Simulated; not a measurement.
# K4Hg2Cl4Si, PBEsol: a self-consistent calculation at fixed positions

Program: an electronic-structure code (development build), plane waves with its own PAW datasets. The cell is a crystal's, with a point defect. It was generated, and needn't be a real material.

## Input

Lengths are in Å, energies in eV and positions fractional. Keys for the starting density, mixing and convergence are left out.

```yaml
crystal:
  lattice:
    - [0.038989, 8.542949, -0.071105]
    - [4.449609, 0.019495, 0.102397]
    - [2.053636, 2.208299, -7.682815]
  atoms:
    - { symbol: K, position: [0.184826, 0.375211, 0.311002] }
    - { symbol: K, position: [0.674546, 0.315288, 0.327112] }
    - { symbol: K, position: [0.3693, 0.698905, 0.667878] }
    - { symbol: K, position: [0.832964, 0.636377, 0.647191] }
    - { symbol: Hg, position: [0.003224, 0.023482, 0.002353] }
    - { symbol: Hg, position: [0.490989, 0.991758, 0.993747] }
    - { symbol: Cl, position: [0.081562, 0.163795, 0.720431] }
    - { symbol: Cl, position: [0.571788, 0.077523, 0.712592] }
    - { symbol: Cl, position: [0.436416, 0.851369, 0.29572] }
    - { symbol: Cl, position: [0.922508, 0.912733, 0.275116] }
    - { symbol: Si, position: [0.631257, 0.546092, 0.014873] }
kpoints:
  mp_grid: { grid: [3, 4, 3], shift: [0.0, 0.5, 0.5] }
magnetization:
  spin_polarized: false
scf:
  occupations: { method: fermi_dirac }
  lower_state_search: "off"
hamiltonian:
  pseudopotentials: { kind: paw }
  xc: pbesol
total_charge: 1
basis:
  ecutwfc: 420
```

## Result

- Free energy: -38274.6283 eV per cell, -3479.5117 eV per atom (its zero depends on the PAW datasets)
- Energy extrapolated to zero smearing: -38274.5300 eV per cell
- Valence electrons: 107
- k-points at the start of the run: 18
- Spin: not polarised

Electrons near each atom are the smooth valence density's integral over a sphere (radii in Å: K 1.40, Hg 1.40, Cl 1.28, Si 1.40). The spheres may overlap, only waves up to 11 Å⁻¹ are summed, and the values aren't ionic charges.

| Atom | Electrons |
|---|---|
| K 1 | 7.82 |
| K 2 | 7.95 |
| K 3 | 7.90 |
| K 4 | 7.87 |
| Hg 5 | 18.91 |
| Hg 6 | 19.01 |
| Cl 7 | 6.36 |
| Cl 8 | 6.46 |
| Cl 9 | 6.31 |
| Cl 10 | 6.48 |
| Si 11 | 3.22 |

Long-wave Fourier components of the smooth valence density, as its integral over the cell times exp(-iG·r), in electrons:

| h k l | d, Å | Re | Im |
|---|---|---|---|
| 1 0 0 | 8.197 | -4.91 | 2.15 |
| 0 0 1 | 7.709 | 19.4 | -0.94 |
| 1 0 1 | 6.624 | -0.09 | -2.63 |
| 1 0 -1 | 4.961 | -0.20 | 1.04 |
| 0 1 0 | 4.326 | 29.8 | -0.30 |
| 0 1 1 | 4.220 | 26.2 | -0.89 |
| 2 0 1 | 4.134 | 29.3 | 1.07 |
| 2 0 0 | 4.098 | 30.1 | 0.74 |
| 1 0 2 | 3.942 | 0.89 | -0.10 |
| 1 -1 0 | 3.921 | -1.20 | 5.65 |
| 1 1 1 | 3.910 | 7.34 | -9.04 |
| 0 0 2 | 3.855 | 2.08 | -1.29 |
| 1 1 0 | 3.737 | -0.64 | -7.94 |
| 1 -1 -1 | 3.611 | 2.37 | 2.51 |

This state isn't known to be the ground state.
